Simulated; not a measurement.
# In2S2Ni3, PBEsol: a self-consistent calculation at fixed positions

Program: an electronic-structure code (development build), plane waves with its own PAW datasets. The cell is a known structure type with other elements put in, then strained and with its atoms displaced. It was generated, and needn't be a real material.

## Input

Lengths are in Å, energies in eV and positions fractional. Keys for the starting density, mixing and convergence are left out.

```yaml
crystal:
  lattice:
    - [5.443032, 0.040012, 0.053564]
    - [2.70027, 4.815629, -0.01966]
    - [2.720958, 1.552794, 4.455738]
  atoms:
    - { symbol: In, position: [0.447615, 0.48564, 0.537633] }
    - { symbol: S, position: [0.192159, 0.230063, 0.245986] }
    - { symbol: S, position: [0.796868, 0.838733, 0.771659] }
    - { symbol: In, position: [0.982512, 0.003458, 0.005156] }
    - { symbol: Ni, position: [0.999483, 0.496556, 0.493199], spin: 2, spin_axis: [0.00494, -0.99823, -0.0592] }
    - { symbol: Ni, position: [0.482384, 0.014035, 0.492427], spin: 2, spin_axis: [0.65344, -0.40574, 0.63905] }
    - { symbol: Ni, position: [0.548905, 0.455213, 0.025176], spin: 2, spin_axis: [-0.38754, 0.91929, 0.06868] }
kpoints:
  mp_grid: { grid: [4, 4, 4], shift: [0.0, 0.5, 0.0] }
magnetization:
  noncollinear: true
  spin_orbit: false
scf:
  occupations: { method: fermi_dirac, width: 0.1488 }
hamiltonian:
  pseudopotentials: { kind: paw }
  xc: pbesol
basis:
  ecutwfc: 420
```

## Result

- Free energy: -30237.3419 eV per cell, -4319.6203 eV per atom (its zero depends on the PAW datasets)
- Energy extrapolated to zero smearing: -30237.2025 eV per cell
- Valence electrons: 92
- k-points at the start of the run: 64
- Spin: spinor wavefunctions, with every site's spin moment under 0.01 μB

Electrons near each atom are the smooth valence density's integral over a sphere (radii in Å: In 1.40, S 1.32, Ni 1.38). The spheres may overlap, only waves up to 11 Å⁻¹ are summed, and the values aren't ionic charges.

| Atom | Electrons |
|---|---|
| In 1 | 11.46 |
| S 2 | 5.64 |
| S 3 | 5.28 |
| In 4 | 11.56 |
| Ni 5 | 18.01 |
| Ni 6 | 17.93 |
| Ni 7 | 17.74 |

Long-wave Fourier components of the smooth valence density, as its integral over the cell times exp(-iG·r), in electrons:

| h k l | d, Å | Re | Im |
|---|---|---|---|
| 0 1 0 | 4.547 | -12.4 | -7.83 |
| 1 1 1 | 4.463 | 41.5 | -0.65 |
| 0 0 1 | 4.443 | -14.9 | -1.97 |
| 1 0 0 | 4.425 | -11.7 | 1.09 |
| 1 0 1 | 3.896 | -2.13 | 10.2 |
| 1 1 0 | 3.867 | -3.25 | 4.42 |
| 0 1 1 | 3.848 | -3.24 | -0.30 |
| 0 1 -1 | 2.768 | 6.10 | -2.44 |
| 1 2 1 | 2.760 | 2.50 | -1.58 |
| 1 -1 0 | 2.752 | 2.85 | -5.92 |
| 1 1 2 | 2.723 | 2.92 | -8.38 |
| 2 1 1 | 2.721 | 3.47 | 8.74 |
| 1 0 -1 | 2.696 | 3.72 | 8.26 |
| 1 -1 1 | 2.369 | 32.2 | -4.25 |

This state isn't known to be the ground state.
